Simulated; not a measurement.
# V8Ge8, a composed functional: a self-consistent calculation at fixed positions

Program: an electronic-structure code (development build), plane waves with its own PAW datasets. The cell is a known structure type with other elements put in, at an estimated volume. It was generated, and needn't be a real material.

## Input

Lengths are in Å, energies in eV and positions fractional. Keys for the starting density, mixing and convergence are left out.

```yaml
crystal:
  lattice:
    - [5.67158209, 0.0, 0.0]
    - [0.0, 7.06074566, 0.0]
    - [0.0, 0.0, 7.40188023]
  atoms:
    - { symbol: V, position: [0.4539, 0.1115, 0.8673] }
    - { symbol: V, position: [0.0461, 0.8885, 0.3673] }
    - { symbol: V, position: [0.9539, 0.3885, 0.1327] }
    - { symbol: V, position: [0.5461, 0.6115, 0.6327] }
    - { symbol: V, position: [0.5461, 0.8885, 0.1327] }
    - { symbol: V, position: [0.9539, 0.1115, 0.6327] }
    - { symbol: V, position: [0.0461, 0.6115, 0.8673] }
    - { symbol: V, position: [0.4539, 0.3885, 0.3673] }
    - { symbol: Ge, position: [0.142, 0.0841, 0.1083] }
    - { symbol: Ge, position: [0.358, 0.9159, 0.6083] }
    - { symbol: Ge, position: [0.642, 0.4159, 0.8917] }
    - { symbol: Ge, position: [0.858, 0.5841, 0.3917] }
    - { symbol: Ge, position: [0.858, 0.9159, 0.8917] }
    - { symbol: Ge, position: [0.642, 0.0841, 0.3917] }
    - { symbol: Ge, position: [0.358, 0.5841, 0.1083] }
    - { symbol: Ge, position: [0.142, 0.4159, 0.6083] }
kpoints:
  mp_grid: { grid: [3, 3, 3], shift: [0.5, 0.5, 0.5] }
magnetization:
  spin_polarized: false
scf:
  occupations: { method: fermi_dirac }
  lower_state_search: "off"
hamiltonian:
  pseudopotentials: { kind: paw }
  xc: { exchange: b88, correlation: pbe }
basis:
  ecutwfc: 420
```

## Result

- Free energy: -57780.0273 eV per cell, -3611.2517 eV per atom (its zero depends on the PAW datasets)
- Energy extrapolated to zero smearing: -57779.7763 eV per cell
- Valence electrons: 216
- k-points at the start of the run: 8
- Spin: not polarised

Electrons near each atom are the smooth valence density's integral over a sphere (radii in Å: V 1.40, Ge 1.40). The spheres may overlap, only waves up to 11 Å⁻¹ are summed, and the values aren't ionic charges.

| Atom | Electrons |
|---|---|
| V 1 | 12.19 |
| V 2 | 12.19 |
| V 3 | 12.19 |
| V 4 | 12.19 |
| V 5 | 12.19 |
| V 6 | 12.19 |
| V 7 | 12.19 |
| V 8 | 12.19 |
| Ge 9 | 13.21 |
| Ge 10 | 13.21 |
| Ge 11 | 13.21 |
| Ge 12 | 13.21 |
| Ge 13 | 13.21 |
| Ge 14 | 13.21 |
| Ge 15 | 13.21 |
| Ge 16 | 13.21 |

Long-wave Fourier components of the smooth valence density, as its integral over the cell times exp(-iG·r), in electrons:

| h k l | d, Å | Re | Im |
|---|---|---|---|
| 1 1 1 | 3.796 | -1.58 | 0.00 |
| 1 1 -1 | 3.796 | -1.58 | 0.00 |
| 1 -1 1 | 3.796 | -1.58 | 0.00 |
| 1 -1 -1 | 3.796 | -1.58 | 0.00 |
| 0 0 2 | 3.701 | 10.9 | 0.00 |
| 0 2 0 | 3.530 | 54.5 | 0.00 |
| 0 2 1 | 3.187 | 6.63 | 0.00 |
| 0 2 -1 | 3.187 | -6.63 | 0.00 |
| 1 0 2 | 3.099 | -41.1 | 0.00 |
| 1 0 -2 | 3.099 | 41.1 | 0.00 |
| 1 1 2 | 2.838 | -62.4 | 0.00 |
| 1 1 -2 | 2.838 | 62.4 | 0.00 |
| 1 -1 2 | 2.838 | 62.4 | 0.00 |
| 1 -1 -2 | 2.838 | -62.4 | 0.00 |

This state isn't known to be the ground state.
